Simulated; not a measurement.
# Mn2Br6Cs2, a composed functional: a self-consistent calculation at fixed positions

Program: an electronic-structure code (development build), plane waves with its own PAW datasets. The cell is a known structure type with other elements put in, at an estimated volume. It was generated, and needn't be a real material.

## Input

Lengths are in Å, energies in eV and positions fractional. Keys for the starting density, mixing and convergence are left out.

```yaml
crystal:
  lattice:
    - [3.868994, 6.701291, 0.0]
    - [-3.868994, 6.701291, 0.0]
    - [0.0, 0.0, 6.4995]
  atoms:
    - { symbol: Mn, position: [0.0, 0.0, 0.0] }
    - { symbol: Mn, position: [0.0, 0.0, 0.5] }
    - { symbol: Br, position: [0.165, 0.165, 0.25] }
    - { symbol: Br, position: [0.835, 0.33, 0.75] }
    - { symbol: Br, position: [0.67, 0.165, 0.25] }
    - { symbol: Br, position: [0.835, 0.835, 0.75] }
    - { symbol: Br, position: [0.165, 0.67, 0.25] }
    - { symbol: Br, position: [0.33, 0.835, 0.75] }
    - { symbol: Cs, position: [0.3333, 0.3334, 0.75] }
    - { symbol: Cs, position: [0.6666, 0.6667, 0.25] }
kpoints:
  mp_grid: { grid: [3, 3, 3], shift: [0.0, 0.0, 0.0] }
magnetization:
  spin_polarized: false
scf:
  occupations: { method: fermi_dirac }
  lower_state_search: "off"
hamiltonian:
  pseudopotentials: { kind: paw }
  xc: { exchange: { rpbe: 0.86, slater: 0.14 }, correlation: pbe }
basis:
  ecutwfc: 420
```

## Result

- Free energy: -35705.8062 eV per cell, -3570.5806 eV per atom (its zero depends on the PAW datasets)
- Energy extrapolated to zero smearing: -35705.5854 eV per cell
- Valence electrons: 90
- k-points at the start of the run: 8
- Spin: not polarised

Electrons near each atom are the smooth valence density's integral over a sphere (radii in Å: Mn 1.40, Br 1.40, Cs 1.40). The spheres may overlap, only waves up to 11 Å⁻¹ are summed, and the values aren't ionic charges.

| Atom | Electrons |
|---|---|
| Mn 1 | 13.91 |
| Mn 2 | 13.91 |
| Br 3 | 6.04 |
| Br 4 | 6.04 |
| Br 5 | 6.04 |
| Br 6 | 6.04 |
| Br 7 | 6.04 |
| Br 8 | 6.04 |
| Cs 9 | 6.69 |
| Cs 10 | 6.69 |

Long-wave Fourier components of the smooth valence density, as its integral over the cell times exp(-iG·r), in electrons:

| h k l | d, Å | Re | Im |
|---|---|---|---|
| 0 1 0 | 6.701 | 26.8 | 0.00 |
| 1 0 0 | 6.701 | 26.8 | 0.00 |
| 1 1 0 | 6.701 | 26.8 | 0.00 |
| 0 1 1 | 4.665 | 1.18 | 0.00 |
| 0 1 -1 | 4.665 | -1.18 | 0.00 |
| 1 0 1 | 4.665 | 1.18 | 0.00 |
| 1 0 -1 | 4.665 | -1.18 | 0.00 |
| 1 1 1 | 4.665 | -1.18 | 0.00 |
| 1 1 -1 | 4.665 | 1.18 | 0.00 |
| 1 -1 0 | 3.869 | 24.0 | 0.01 |
| 1 2 0 | 3.869 | 24.0 | 0.00 |
| 2 1 0 | 3.869 | 24.0 | 0.00 |
| 0 2 0 | 3.351 | 8.01 | 0.00 |
| 2 0 0 | 3.351 | 8.01 | 0.00 |

This state isn't known to be the ground state.
